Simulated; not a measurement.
# Ni4Se8, PBEsol: a self-consistent calculation at fixed positions

Program: an electronic-structure code (development build), plane waves with its own PAW datasets. The cell is a slab in vacuum. It was generated, and needn't be a real material.

## Input

Lengths are in Å, energies in eV and positions fractional. Keys for the starting density, mixing and convergence are left out.

```yaml
crystal:
  lattice:
    - [5.826891, 0.0, 0.0]
    - [-0.13364, 5.850939, 0.0]
    - [0.0, 0.0, 16.749839]
  atoms:
    - { symbol: Ni, position: [0.960213, 0.026685, 0.274791] }
    - { symbol: Ni, position: [0.495594, 0.025884, 0.09121] }
    - { symbol: Ni, position: [0.469015, 0.538616, 0.262061] }
    - { symbol: Ni, position: [0.935405, 0.482438, 0.081097] }
    - { symbol: Se, position: [0.364117, 0.367277, 0.043591] }
    - { symbol: Se, position: [0.099457, 0.606323, 0.210677] }
    - { symbol: Se, position: [0.861852, 0.053888, 0.126222] }
    - { symbol: Se, position: [0.555018, 0.859864, 0.28922] }
    - { symbol: Se, position: [0.679653, 0.619219, 0.15143] }
    - { symbol: Se, position: [0.781412, 0.354937, 0.31109] }
    - { symbol: Se, position: [0.06836, 0.913507, 0.047363] }
    - { symbol: Se, position: [0.330557, 0.104998, 0.216772] }
kpoints:
  mp_grid: { grid: [3, 3, 1], shift: [0.0, 0.5, 0.0] }
magnetization:
  spin_polarized: false
scf:
  occupations: { method: cold, width: 0.113 }
  lower_state_search: "off"
hamiltonian:
  pseudopotentials: { kind: paw }
  xc: pbesol
basis:
  ecutwfc: 420
```

## Result

- Free energy: -66608.4520 eV per cell, -5550.7043 eV per atom (its zero depends on the PAW datasets)
- Energy extrapolated to zero smearing: -66608.4495 eV per cell
- Valence electrons: 200
- k-points at the start of the run: 5
- Spin: not polarised

Electrons near each atom are the smooth valence density's integral over a sphere (radii in Å: Ni 1.38, Se 1.40). The spheres may overlap, only waves up to 11 Å⁻¹ are summed, and the values aren't ionic charges.

| Atom | Electrons |
|---|---|
| Ni 1 | 17.56 |
| Ni 2 | 17.77 |
| Ni 3 | 18.36 |
| Ni 4 | 17.74 |
| Se 5 | 14.87 |
| Se 6 | 14.95 |
| Se 7 | 15.69 |
| Se 8 | 15.49 |
| Se 9 | 15.32 |
| Se 10 | 14.97 |
| Se 11 | 15.42 |
| Se 12 | 15.11 |

Long-wave Fourier components of the smooth valence density, as its integral over the cell times exp(-iG·r), in electrons:

| h k l | d, Å | Re | Im |
|---|---|---|---|
| 0 0 1 | 16.750 | 74.2 | -147 |
| 0 0 2 | 8.375 | -48.2 | -63.8 |
| 0 1 0 | 5.851 | 6.01 | -1.80 |
| 1 0 0 | 5.825 | -0.86 | 12.0 |
| 0 0 3 | 5.583 | 8.65 | 0.91 |
| 0 1 1 | 5.524 | 7.23 | -6.40 |
| 0 1 -1 | 5.524 | 1.51 | 1.07 |
| 1 0 1 | 5.502 | 22.3 | -2.02 |
| 1 0 -1 | 5.502 | -6.74 | -11.8 |
| 0 1 2 | 4.796 | 3.69 | -14.7 |
| 0 1 -2 | 4.796 | -1.11 | -5.78 |
| 1 0 2 | 4.782 | 9.35 | -18.6 |
| 1 0 -2 | 4.782 | 14.0 | -3.16 |
| 0 0 4 | 4.188 | 20.9 | -57.1 |

This state isn't known to be the ground state.
